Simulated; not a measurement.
# F6CrCs2, r2SCAN: a self-consistent calculation at fixed positions

Program: an electronic-structure code (development build), plane waves with its own PAW datasets. The cell is strained, with displaced atoms. It was generated, and needn't be a real material.

## Input

Lengths are in Å, energies in eV and positions fractional. Keys for the starting density, mixing and convergence are left out.

```yaml
crystal:
  lattice:
    - [0.1076, 4.415793, 4.596313]
    - [4.642617, 0.074631, 4.629282]
    - [4.580535, 4.38668, 0.136713]
  atoms:
    - { symbol: F, position: [0.797976, 0.190772, 0.211838] }
    - { symbol: F, position: [0.194943, 0.795007, 0.194459] }
    - { symbol: F, position: [0.18382, 0.814545, 0.822885] }
    - { symbol: F, position: [0.802174, 0.200514, 0.80873] }
    - { symbol: F, position: [0.196121, 0.182579, 0.818869] }
    - { symbol: F, position: [0.815743, 0.802371, 0.211019] }
    - { symbol: Cr, position: [0.992871, 0.98297, 0.033786] }
    - { symbol: Cs, position: [0.261701, 0.248554, 0.24293] }
    - { symbol: Cs, position: [0.755628, 0.761709, 0.726714] }
kpoints:
  mp_grid: { grid: [4, 4, 4], shift: [0.0, 0.5, 0.0] }
magnetization:
  spin_polarized: false
scf:
  occupations: { method: methfessel_paxton, width: 0.0554 }
  lower_state_search: "off"
hamiltonian:
  pseudopotentials: { kind: paw }
  xc: r2scan
basis:
  ecutwfc: 500
```

## Result

- Free energy: -19619.5480 eV per cell, -2179.9498 eV per atom (its zero depends on the PAW datasets)
- Energy extrapolated to zero smearing: -19619.5430 eV per cell
- Valence electrons: 74
- k-points at the start of the run: 32
- Spin: not polarised

Electrons near each atom are the smooth valence density's integral over a sphere (radii in Å: F 0.96, Cr 1.40, Cs 1.40). The spheres may overlap, only waves up to 11 Å⁻¹ are summed, and the values aren't ionic charges.

| Atom | Electrons |
|---|---|
| F 1 | 6.79 |
| F 2 | 6.90 |
| F 3 | 6.81 |
| F 4 | 6.76 |
| F 5 | 6.77 |
| F 6 | 6.87 |
| Cr 7 | 17.58 |
| Cs 8 | 6.69 |
| Cs 9 | 6.69 |

Long-wave Fourier components of the smooth valence density, as its integral over the cell times exp(-iG·r), in electrons:

| h k l | d, Å | Re | Im |
|---|---|---|---|
| 1 1 1 | 5.301 | 27.3 | -1.41 |
| 0 1 0 | 5.183 | 25.7 | 1.24 |
| 1 0 0 | 5.139 | 25.1 | 0.67 |
| 0 0 1 | 5.094 | 24.1 | -3.25 |
| 0 1 1 | 4.555 | 16.5 | -1.20 |
| 1 1 0 | 4.541 | 16.6 | 3.29 |
| 1 0 1 | 4.363 | 16.1 | -4.53 |
| 1 2 1 | 3.277 | 11.7 | 1.57 |
| 2 1 1 | 3.183 | 11.2 | 0.20 |
| 1 1 2 | 3.166 | 10.2 | -2.36 |
| 1 0 -1 | 3.158 | 9.90 | -0.31 |
| 1 -1 0 | 3.136 | 9.79 | -2.24 |
| 0 1 -1 | 3.111 | 9.13 | 1.72 |
| 2 2 1 | 2.778 | 7.62 | 1.63 |

This state isn't known to be the ground state.
